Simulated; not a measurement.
# Ca3Al7Ag2, PBE: a self-consistent calculation at fixed positions

Program: an electronic-structure code (development build), plane waves with its own PAW datasets. The cell is strained, with displaced atoms. It was generated, and needn't be a real material.

## Input

Lengths are in Å, energies in eV and positions fractional. Keys for the starting density, mixing and convergence are left out.

```yaml
crystal:
  lattice:
    - [2.760442, 4.98206, -0.034]
    - [-2.876155, 5.048866, -0.025463]
    - [0.024992, -3.398247, 9.045208]
  atoms:
    - { symbol: Ca, position: [0.244736, 0.131792, 0.475503] }
    - { symbol: Ca, position: [0.829351, 0.921339, 0.575757] }
    - { symbol: Al, position: [0.52527, 0.579383, 0.233631] }
    - { symbol: Al, position: [0.060217, 0.568911, 0.230035] }
    - { symbol: Al, position: [0.570332, 0.120883, 0.24712] }
    - { symbol: Al, position: [0.934602, 0.443078, 0.789206] }
    - { symbol: Al, position: [0.497234, 0.38621, 0.737815] }
    - { symbol: Al, position: [0.461509, 0.832681, 0.73382] }
    - { symbol: Al, position: [0.427048, 0.490772, 0.476497] }
    - { symbol: Ca, position: [0.994395, 0.966624, 0.044186] }
    - { symbol: Ag, position: [0.321929, 0.360323, 0.005272] }
    - { symbol: Ag, position: [0.679741, 0.636809, 0.013992] }
kpoints:
  mp_grid: { grid: [4, 4, 2], shift: [0.0, 0.5, 0.0] }
magnetization:
  spin_polarized: false
scf:
  occupations: { method: fermi_dirac }
  lower_state_search: "off"
hamiltonian:
  pseudopotentials: { kind: paw }
  xc: pbe
basis:
  ecutwfc: 420
```

## Result

- Free energy: -24394.2063 eV per cell, -2032.8505 eV per atom (its zero depends on the PAW datasets)
- Energy extrapolated to zero smearing: -24394.1246 eV per cell
- Valence electrons: 89
- k-points at the start of the run: 16
- Spin: not polarised

Electrons near each atom are the smooth valence density's integral over a sphere (radii in Å: Ca 1.40, Al 1.40, Ag 1.40). The spheres may overlap, only waves up to 11 Å⁻¹ are summed, and the values aren't ionic charges.

| Atom | Electrons |
|---|---|
| Ca 1 | 8.59 |
| Ca 2 | 8.57 |
| Al 3 | 2.19 |
| Al 4 | 2.21 |
| Al 5 | 2.11 |
| Al 6 | 2.19 |
| Al 7 | 2.21 |
| Al 8 | 2.10 |
| Al 9 | 2.21 |
| Ca 10 | 8.44 |
| Ag 11 | 18.27 |
| Ag 12 | 18.22 |

Long-wave Fourier components of the smooth valence density, as its integral over the cell times exp(-iG·r), in electrons:

| h k l | d, Å | Re | Im |
|---|---|---|---|
| 0 0 1 | 9.025 | 25.9 | -2.32 |
| 1 1 -1 | 4.941 | -1.27 | -0.14 |
| 0 1 0 | 4.879 | -6.80 | -0.61 |
| 1 0 0 | 4.781 | -7.14 | -0.73 |
| 1 1 0 | 4.684 | -10.5 | 4.96 |
| 0 1 -1 | 4.664 | -22.5 | 2.12 |
| 1 0 -1 | 4.590 | -4.51 | 2.28 |
| 0 0 2 | 4.512 | 41.4 | -11.6 |
| 1 1 -2 | 4.053 | -16.4 | 5.24 |
| 0 1 1 | 3.996 | -22.9 | 4.82 |
| 1 0 1 | 3.934 | -10.8 | 2.71 |
| 0 1 -2 | 3.664 | -10.5 | 2.77 |
| 1 1 1 | 3.657 | -4.00 | -0.81 |
| 1 0 -2 | 3.634 | -11.5 | 0.24 |

This state isn't known to be the ground state.
